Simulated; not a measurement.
# ONa, a composed functional: a self-consistent calculation at fixed positions

Program: an electronic-structure code (development build), plane waves with its own PAW datasets. The system is an isolated atom, molecule or cluster in a periodic box.

## Input

Lengths are in Å, energies in eV and positions fractional. Keys for the starting density, mixing and convergence are left out.

```yaml
crystal:
  lattice:
    - [12.304545, 0.0, 0.0]
    - [0.0, 10.334624, 0.0]
    - [0.0, 0.0, 8.813612]
  atoms:
    - { symbol: O, position: [0.393952, 0.306145, 0.57363] }
    - { symbol: Na, position: [0.529753, 0.444407, 0.53626] }
kpoints:
  mp_grid: { grid: [1, 1, 1], shift: [0.0, 0.0, 0.0] }
magnetization:
  spin_polarized: false
scf:
  occupations: { method: gaussian, width: 0.0196 }
  lower_state_search: "off"
hamiltonian:
  pseudopotentials: { kind: paw }
  xc:
    exchange: { pbe: { weight: 1.0, kappa: 0.524, mu: 0.2418 } }
    correlation: lda
basis:
  ecutwfc: 420
```

## Result

- Free energy: -2068.8974 eV per cell, -1034.4487 eV per atom (its zero depends on the PAW datasets)
- Energy extrapolated to zero smearing: -2068.8885 eV per cell
- Valence electrons: 15
- k-points at the start of the run: 1
- Spin: not polarised

Electrons near each atom are the smooth valence density's integral over a sphere (radii in Å: O 0.95, Na 1.40). The spheres may overlap, only waves up to 11 Å⁻¹ are summed, and the values aren't ionic charges.

| Atom | Electrons |
|---|---|
| O 1 | 5.28 |
| Na 2 | 8.21 |

Long-wave Fourier components of the smooth valence density, as its integral over the cell times exp(-iG·r), in electrons:

| h k l | d, Å | Re | Im |
|---|---|---|---|
| 1 0 0 | 12.305 | -13.2 | -2.55 |
| 0 1 0 | 10.335 | -9.84 | -8.87 |
| 0 0 1 | 8.814 | -13.5 | 4.66 |
| 1 1 0 | 7.914 | 5.97 | 7.34 |
| 1 -1 0 | 7.914 | 12.2 | -7.38 |
| 1 0 1 | 7.165 | 13.3 | -1.94 |
| 1 0 -1 | 7.165 | 10.6 | 5.95 |
| 0 1 1 | 6.706 | 12.3 | 5.16 |
| 0 1 -1 | 6.706 | 5.93 | 10.4 |
| 2 0 0 | 6.152 | 8.75 | 3.03 |
| 1 1 1 | 5.888 | -8.67 | -5.42 |
| 1 1 -1 | 5.888 | -3.02 | -7.29 |
| 1 -1 1 | 5.888 | -8.76 | 10.4 |
| 1 -1 -1 | 5.888 | -13.4 | 2.89 |

This state isn't known to be the ground state.
